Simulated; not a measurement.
# W2Fe2O8, PBE +U: a self-consistent calculation at fixed positions

Program: an electronic-structure code (development build), plane waves with its own PAW datasets. The cell matches entry 1568792 of the Crystallography Open Database, at 1.015 times its volume per atom.

## Input

Lengths are in Å, energies in eV and positions fractional. Keys for the starting density, mixing and convergence are left out.

```yaml
crystal:
  lattice:
    - [4.95793185, 0.0, 0.0]
    - [0.0, 5.75329221, 0.0]
    - [-0.00744727, 0.0, 4.97858521]
  atoms:
    - { symbol: W, position: [0.0, 0.17719, 0.25], spin: 1.0 }
    - { symbol: W, position: [0.0, 0.82281, 0.75], spin: -1.0 }
    - { symbol: Fe, position: [0.5, 0.32171, 0.75], spin: 4.0 }
    - { symbol: Fe, position: [0.5, 0.67829, 0.25], spin: -4.0 }
    - { symbol: O, position: [0.1518, 0.1974, 0.8882] }
    - { symbol: O, position: [0.8482, 0.1974, 0.6118] }
    - { symbol: O, position: [0.8482, 0.8026, 0.1118] }
    - { symbol: O, position: [0.1518, 0.8026, 0.3882] }
    - { symbol: O, position: [0.22834, 0.28754, 0.29937] }
    - { symbol: O, position: [0.77166, 0.28754, 0.20063] }
    - { symbol: O, position: [0.77166, 0.71246, 0.70063] }
    - { symbol: O, position: [0.22834, 0.71246, 0.79937] }
kpoints:
  mp_grid: { grid: [4, 3, 4], shift: [0.0, 0.0, 0.0] }
magnetization:
  spin_polarized: true
scf:
  occupations: { method: fermi_dirac, width: 0.0636 }
hamiltonian:
  pseudopotentials: { kind: paw }
  xc: pbe
  hubbard:
    projectors: all-electron-ortho-atomic
    sites:
      - { species: Fe, l: d, u_eff: 4.41 }
      - { species: W, l: d, u_eff: 3.46 }
basis:
  ecutwfc: 420
```

## Result

- Free energy: -34211.6388 eV per cell, -2850.9699 eV per atom (its zero depends on the PAW datasets)
- Energy extrapolated to zero smearing: -34211.6388 eV per cell
- Valence electrons: 108
- k-points at the start of the run: 20
- Spin: collinear
- Total spin moment of the cell: about 0.0 μB

Electrons near each atom are the smooth valence density's integral over a sphere (radii in Å: W 1.40, Fe 1.40, O 0.95). The spheres may overlap, only waves up to 11 Å⁻¹ are summed, and the values aren't ionic charges. The spin moments are the program's own, from other spheres that don't overlap.

| Atom | Electrons | Spin moment, μB |
|---|---|---|
| W 1 | 18.14 | 0.00 |
| W 2 | 18.14 | 0.00 |
| Fe 3 | 15.11 | 3.25 |
| Fe 4 | 15.11 | -3.25 |
| O 5 | 5.78 | 0.06 |
| O 6 | 5.78 | 0.06 |
| O 7 | 5.78 | -0.06 |
| O 8 | 5.78 | -0.06 |
| O 9 | 6.91 | 0.00 |
| O 10 | 6.91 | 0.00 |
| O 11 | 6.91 | 0.00 |
| O 12 | 6.91 | 0.00 |

Long-wave Fourier components of the smooth valence density, as the integral over the cell of the density times exp(-iG·r), in electrons:

| h k l | d, Å | Re | Im |
|---|---|---|---|
| 0 1 0 | 5.753 | -0.20 | 0.00 |
| 1 0 0 | 4.958 | 9.34 | 0.00 |
| 0 1 1 | 3.765 | 0.46 | 0.00 |
| 0 1 -1 | 3.765 | -0.46 | 0.00 |
| 1 1 0 | 3.756 | 21.9 | 0.00 |
| 1 -1 0 | 3.756 | 21.9 | 0.00 |
| 1 1 -1 | 3.000 | 23.7 | 0.00 |
| 1 -1 -1 | 3.000 | -23.7 | 0.00 |
| 1 1 1 | 2.997 | -34.7 | 0.00 |
| 1 -1 1 | 2.997 | 34.7 | 0.00 |
| 0 2 0 | 2.877 | -51.7 | 0.00 |
| 0 2 1 | 2.491 | -12.1 | 0.00 |
| 0 2 -1 | 2.491 | 12.1 | 0.00 |
| 0 0 2 | 2.489 | -42.2 | 0.00 |

This state isn't known to be the ground state.
